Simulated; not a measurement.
# O4Mg4Co4, r2SCAN: a self-consistent calculation at fixed positions

Program: an electronic-structure code (development build), plane waves with its own PAW datasets. The cell is a known structure type with other elements put in, at an estimated volume. It was generated, and needn't be a real material.

## Input

Lengths are in Å, energies in eV and positions fractional. Keys for the starting density, mixing and convergence are left out.

```yaml
crystal:
  lattice:
    - [5.11147126, 0.0, 0.0]
    - [0.0, 5.17626457, 0.0]
    - [-0.94853247, 0.0, 5.2559183]
  atoms:
    - { symbol: O, position: [0.0636, 0.3244, 0.3476] }
    - { symbol: O, position: [0.9364, 0.8244, 0.1524] }
    - { symbol: O, position: [0.9364, 0.6756, 0.6524] }
    - { symbol: O, position: [0.0636, 0.1756, 0.8476] }
    - { symbol: Mg, position: [0.4402, 0.7546, 0.4782] }
    - { symbol: Mg, position: [0.5598, 0.2546, 0.0218] }
    - { symbol: Mg, position: [0.5598, 0.2454, 0.5218] }
    - { symbol: Mg, position: [0.4402, 0.7454, 0.9782] }
    - { symbol: Co, position: [0.2911, 0.0472, 0.2151] }
    - { symbol: Co, position: [0.7089, 0.5472, 0.2849] }
    - { symbol: Co, position: [0.7089, 0.9528, 0.7849] }
    - { symbol: Co, position: [0.2911, 0.4528, 0.7151] }
kpoints:
  mp_grid: { grid: [4, 4, 4], shift: [0.5, 0.0, 0.5] }
magnetization:
  spin_polarized: false
scf:
  occupations: { method: fermi_dirac, width: 0.0347 }
  lower_state_search: "off"
hamiltonian:
  pseudopotentials: { kind: paw }
  xc: r2scan
basis:
  ecutwfc: 500
```

## Result

- Free energy: -30485.1289 eV per cell, -2540.4274 eV per atom (its zero depends on the PAW datasets)
- Energy extrapolated to zero smearing: -30485.1105 eV per cell
- Valence electrons: 132
- k-points at the start of the run: 24
- Spin: not polarised

Electrons near each atom are the smooth valence density's integral over a sphere (radii in Å: O 0.95, Mg 1.40, Co 1.39). The spheres may overlap, only waves up to 11 Å⁻¹ are summed, and the values aren't ionic charges.

| Atom | Electrons |
|---|---|
| O 1 | 5.49 |
| O 2 | 5.49 |
| O 3 | 5.49 |
| O 4 | 5.49 |
| Mg 5 | 10.08 |
| Mg 6 | 10.08 |
| Mg 7 | 10.08 |
| Mg 8 | 10.08 |
| Co 9 | 16.97 |
| Co 10 | 16.97 |
| Co 11 | 16.97 |
| Co 12 | 16.97 |

Long-wave Fourier components of the smooth valence density, as its integral over the cell times exp(-iG·r), in electrons:

| h k l | d, Å | Re | Im |
|---|---|---|---|
| 1 0 0 | 5.030 | -27.4 | 0.00 |
| 0 1 1 | 3.688 | 15.5 | 0.00 |
| 0 1 -1 | 3.688 | 15.5 | 0.00 |
| 1 1 0 | 3.607 | -11.0 | 0.00 |
| 1 -1 0 | 3.607 | 11.0 | 0.00 |
| 1 1 -1 | 3.168 | 46.2 | 0.00 |
| 1 -1 -1 | 3.168 | 46.2 | 0.00 |
| 1 1 1 | 2.812 | -39.4 | 0.00 |
| 1 -1 1 | 2.812 | -39.4 | 0.00 |
| 0 0 2 | 2.628 | -22.4 | 0.00 |
| 0 2 0 | 2.588 | 3.03 | 0.00 |
| 1 0 -2 | 2.520 | -6.81 | 0.00 |
| 2 0 0 | 2.515 | -8.90 | 0.00 |
| 0 1 2 | 2.343 | -0.08 | 0.00 |

This state isn't known to be the ground state.
